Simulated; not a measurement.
# S8SnMo6Se, a composed functional: a self-consistent calculation at fixed positions

Program: an electronic-structure code (development build), plane waves with its own PAW datasets. The cell is a crystal's, with a point defect. It was generated, and needn't be a real material.

## Input

Lengths are in Å, energies in eV and positions fractional. Keys for the starting density, mixing and convergence are left out.

```yaml
crystal:
  lattice:
    - [6.506272, -0.0288, -0.054776]
    - [0.005272, 6.737183, 0.071235]
    - [-0.020853, 0.106467, 6.592732]
  atoms:
    - { symbol: S, position: [0.360598, 0.154542, 0.713142] }
    - { symbol: S, position: [0.731738, 0.393013, 0.126711] }
    - { symbol: S, position: [0.160983, 0.73383, 0.379114] }
    - { symbol: S, position: [0.635771, 0.861022, 0.267401] }
    - { symbol: S, position: [0.263752, 0.609847, 0.863571] }
    - { symbol: S, position: [0.842285, 0.222153, 0.656571] }
    - { symbol: S, position: [0.245261, 0.238904, 0.2292] }
    - { symbol: S, position: [0.71479, 0.77319, 0.753904] }
    - { symbol: Sn, position: [0.98146, 0.021674, 0.982888] }
    - { symbol: Mo, position: [0.201067, 0.382743, 0.546684] }
    - { symbol: Mo, position: [0.552026, 0.220822, 0.408302] }
    - { symbol: Mo, position: [0.437013, 0.567187, 0.222132] }
    - { symbol: Mo, position: [0.758869, 0.578376, 0.469664] }
    - { symbol: Mo, position: [0.426034, 0.715925, 0.584735] }
    - { symbol: Mo, position: [0.588599, 0.451237, 0.793391] }
    - { symbol: Se, position: [0.572932, 0.052543, 0.972809] }
kpoints:
  mp_grid: { grid: [3, 3, 3], shift: [0.0, 0.0, 0.0] }
magnetization:
  spin_polarized: false
scf:
  occupations: { method: gaussian, width: 0.1731 }
  lower_state_search: "off"
hamiltonian:
  pseudopotentials: { kind: paw }
  xc: { exchange: { rpbe: 0.79, slater: 0.21 }, correlation: pbe }
total_charge: -1
basis:
  ecutwfc: 420
```

## Result

- Free energy: -48150.6365 eV per cell, -3009.4148 eV per atom (its zero depends on the PAW datasets)
- Energy extrapolated to zero smearing: -48150.6072 eV per cell
- Valence electrons: 163
- k-points at the start of the run: 14
- Spin: not polarised

Electrons near each atom are the smooth valence density's integral over a sphere (radii in Å: S 1.32, Sn 1.40, Mo 1.40, Se 1.40). The spheres may overlap, only waves up to 11 Å⁻¹ are summed, and the values aren't ionic charges.

| Atom | Electrons |
|---|---|
| S 1 | 5.89 |
| S 2 | 5.65 |
| S 3 | 5.67 |
| S 4 | 5.65 |
| S 5 | 5.63 |
| S 6 | 5.52 |
| S 7 | 5.62 |
| S 8 | 5.86 |
| Sn 9 | 12.14 |
| Mo 10 | 13.09 |
| Mo 11 | 13.00 |
| Mo 12 | 13.13 |
| Mo 13 | 13.08 |
| Mo 14 | 13.67 |
| Mo 15 | 13.23 |
| Se 16 | 15.33 |

Long-wave Fourier components of the smooth valence density, as its integral over the cell times exp(-iG·r), in electrons:

| h k l | d, Å | Re | Im |
|---|---|---|---|
| 0 1 0 | 6.735 | -17.6 | -7.74 |
| 0 0 1 | 6.591 | -13.2 | 5.09 |
| 1 0 0 | 6.506 | -43.6 | 8.23 |
| 0 1 1 | 4.775 | 31.7 | -3.84 |
| 1 -1 0 | 4.687 | 11.3 | 7.52 |
| 1 1 0 | 4.671 | 12.3 | 5.34 |
| 1 0 -1 | 4.657 | 7.97 | 8.04 |
| 0 1 -1 | 4.649 | 29.5 | -6.02 |
| 1 0 1 | 4.604 | 2.59 | 10.2 |
| 1 -1 -1 | 3.869 | 1.59 | 2.17 |
| 1 1 1 | 3.830 | 16.6 | 9.55 |
| 1 1 -1 | 3.793 | 6.48 | 7.75 |
| 1 -1 1 | 3.772 | -3.03 | 2.60 |
| 0 2 0 | 3.368 | 7.84 | -17.4 |

This state isn't known to be the ground state.
